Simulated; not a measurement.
# Hg4F12, PBE: a self-consistent calculation at fixed positions

Program: an electronic-structure code (development build), plane waves with its own PAW datasets. The cell is a slab in vacuum. It was generated, and needn't be a real material.

## Input

Lengths are in Å, energies in eV and positions fractional. Keys for the starting density, mixing and convergence are left out.

```yaml
crystal:
  lattice:
    - [4.347793, 0.0, 0.0]
    - [-1.692443, 4.123935, 0.0]
    - [0.0, 0.0, 21.747582]
  atoms:
    - { symbol: Hg, position: [0.215815, 0.823001, 0.300961] }
    - { symbol: Hg, position: [0.217415, 0.852557, 0.631527] }
    - { symbol: Hg, position: [0.79111, 0.22812, 0.135549] }
    - { symbol: Hg, position: [0.789893, 0.263896, 0.466568] }
    - { symbol: F, position: [0.606583, 0.737772, 0.302056] }
    - { symbol: F, position: [0.602295, 0.775934, 0.63277] }
    - { symbol: F, position: [0.702374, 0.611643, 0.135312] }
    - { symbol: F, position: [0.713259, 0.654011, 0.467486] }
    - { symbol: F, position: [0.03042, 0.451236, 0.030016] }
    - { symbol: F, position: [0.035563, 0.485589, 0.362862] }
    - { symbol: F, position: [0.03354, 0.467691, 0.240567] }
    - { symbol: F, position: [0.042933, 0.511644, 0.571706] }
    - { symbol: F, position: [0.455369, 0.037624, 0.076336] }
    - { symbol: F, position: [0.451036, 0.081469, 0.407866] }
    - { symbol: F, position: [0.445806, 0.064528, 0.194944] }
    - { symbol: F, position: [0.445289, 0.089636, 0.526971] }
kpoints:
  mp_grid: { grid: [5, 5, 1], shift: [0.0, 0.0, 0.0] }
magnetization:
  spin_polarized: false
scf:
  occupations: { method: fermi_dirac }
  lower_state_search: "off"
hamiltonian:
  pseudopotentials: { kind: paw }
  xc: pbe
basis:
  ecutwfc: 420
```

## Result

- Free energy: -64927.8752 eV per cell, -4057.9922 eV per atom (its zero depends on the PAW datasets)
- Energy extrapolated to zero smearing: -64927.6961 eV per cell
- Valence electrons: 164
- k-points at the start of the run: 13
- Spin: not polarised

Electrons near each atom are the smooth valence density's integral over a sphere (radii in Å: Hg 1.40, F 0.96). The spheres may overlap, only waves up to 11 Å⁻¹ are summed, and the values aren't ionic charges.

| Atom | Electrons |
|---|---|
| Hg 1 | 18.84 |
| Hg 2 | 18.88 |
| Hg 3 | 18.93 |
| Hg 4 | 18.97 |
| F 5 | 6.70 |
| F 6 | 6.75 |
| F 7 | 6.68 |
| F 8 | 6.69 |
| F 9 | 6.39 |
| F 10 | 6.66 |
| F 11 | 6.65 |
| F 12 | 6.70 |
| F 13 | 6.62 |
| F 14 | 6.69 |
| F 15 | 6.67 |
| F 16 | 6.69 |

Long-wave Fourier components of the smooth valence density, as its integral over the cell times exp(-iG·r), in electrons:

| h k l | d, Å | Re | Im |
|---|---|---|---|
| 0 0 1 | 21.748 | -42.7 | -54.3 |
| 0 0 2 | 10.874 | 8.31 | -33.4 |
| 0 0 3 | 7.249 | -1.53 | 0.62 |
| 0 0 4 | 5.437 | -20.2 | -5.39 |
| 0 0 5 | 4.349 | -14.8 | -17.2 |
| 0 1 0 | 4.124 | 6.71 | 3.79 |
| 0 1 1 | 4.052 | -15.9 | -10.6 |
| 0 1 -1 | 4.052 | 6.49 | -17.7 |
| 1 0 0 | 4.022 | 1.21 | 5.83 |
| 1 0 1 | 3.955 | 13.3 | 6.15 |
| 1 0 -1 | 3.955 | -10.6 | 7.13 |
| 0 1 2 | 3.856 | -7.02 | -36.4 |
| 0 1 -2 | 3.856 | -4.60 | -18.3 |
| 1 0 2 | 3.772 | 3.83 | 25.1 |

This state isn't known to be the ground state.
